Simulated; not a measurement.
# Eu3Ga4Ni4, PBE: a self-consistent calculation at fixed positions

Program: an electronic-structure code (development build), plane waves with its own PAW datasets. The cell is strained, with displaced atoms. It was generated, and needn't be a real material.

## Input

Lengths are in Å, energies in eV and positions fractional. Keys for the starting density, mixing and convergence are left out.

```yaml
crystal:
  lattice:
    - [-3.808085, 3.839595, 3.769063]
    - [3.783233, -3.857709, 3.762327]
    - [3.754377, 3.804002, -3.787178]
  atoms:
    - { symbol: Eu, position: [0.995134, 0.512247, 0.509409] }
    - { symbol: Eu, position: [0.506322, 0.006104, 0.5144] }
    - { symbol: Eu, position: [0.483275, 0.490158, 0.987048] }
    - { symbol: Ga, position: [0.585116, 0.573623, 0.581745] }
    - { symbol: Ga, position: [0.39609, 0.998336, 0.986893] }
    - { symbol: Ga, position: [0.003873, 0.991807, 0.412718] }
    - { symbol: Ga, position: [0.001846, 0.430534, 0.001555] }
    - { symbol: Ni, position: [0.227384, 0.232526, 0.222991] }
    - { symbol: Ni, position: [0.745236, 0.999113, 0.000599] }
    - { symbol: Ni, position: [0.982471, 0.982995, 0.743302] }
    - { symbol: Ni, position: [0.995481, 0.756203, 0.994831] }
kpoints:
  mp_grid: { grid: [4, 4, 4], shift: [0.0, 0.0, 0.5] }
magnetization:
  spin_polarized: false
scf:
  occupations: { method: fermi_dirac }
  lower_state_search: "off"
hamiltonian:
  pseudopotentials: { kind: paw }
  xc: pbe
basis:
  ecutwfc: 420
```

## Result

- Free energy: -64775.7335 eV per cell, -5888.7030 eV per atom (its zero depends on the PAW datasets)
- Energy extrapolated to zero smearing: -64774.4086 eV per cell
- Valence electrons: 175
- k-points at the start of the run: 32
- Spin: not polarised

Electrons near each atom are the smooth valence density's integral over a sphere (radii in Å: Eu 1.40, Ga 1.40, Ni 1.38). The spheres may overlap, only waves up to 11 Å⁻¹ are summed, and the values aren't ionic charges.

| Atom | Electrons |
|---|---|
| Eu 1 | 14.78 |
| Eu 2 | 14.77 |
| Eu 3 | 14.78 |
| Ga 4 | 12.13 |
| Ga 5 | 12.18 |
| Ga 6 | 12.13 |
| Ga 7 | 12.15 |
| Ni 8 | 17.69 |
| Ni 9 | 17.61 |
| Ni 10 | 17.74 |
| Ni 11 | 17.81 |

Long-wave Fourier components of the smooth valence density, as its integral over the cell times exp(-iG·r), in electrons:

| h k l | d, Å | Re | Im |
|---|---|---|---|
| 1 -1 0 | 5.405 | 23.1 | -3.85 |
| 0 1 -1 | 5.378 | 23.7 | -1.26 |
| 1 0 0 | 5.351 | 24.8 | 0.42 |
| 1 0 -1 | 5.345 | 23.2 | -1.60 |
| 0 0 1 | 5.329 | 24.2 | 4.36 |
| 0 1 0 | 5.310 | 23.7 | 2.58 |
| 1 -1 1 | 3.821 | 3.49 | 0.03 |
| 1 -1 -1 | 3.768 | 0.33 | 2.90 |
| 1 1 -1 | 3.766 | 2.56 | 1.45 |
| 1 -2 1 | 3.122 | -9.74 | 6.53 |
| 2 -1 0 | 3.119 | -10.4 | -12.6 |
| 2 -1 -1 | 3.103 | -11.6 | -10.3 |
| 0 1 -2 | 3.099 | -7.79 | 10.8 |
| 1 -2 0 | 3.094 | -10.3 | 9.14 |

This state isn't known to be the ground state.
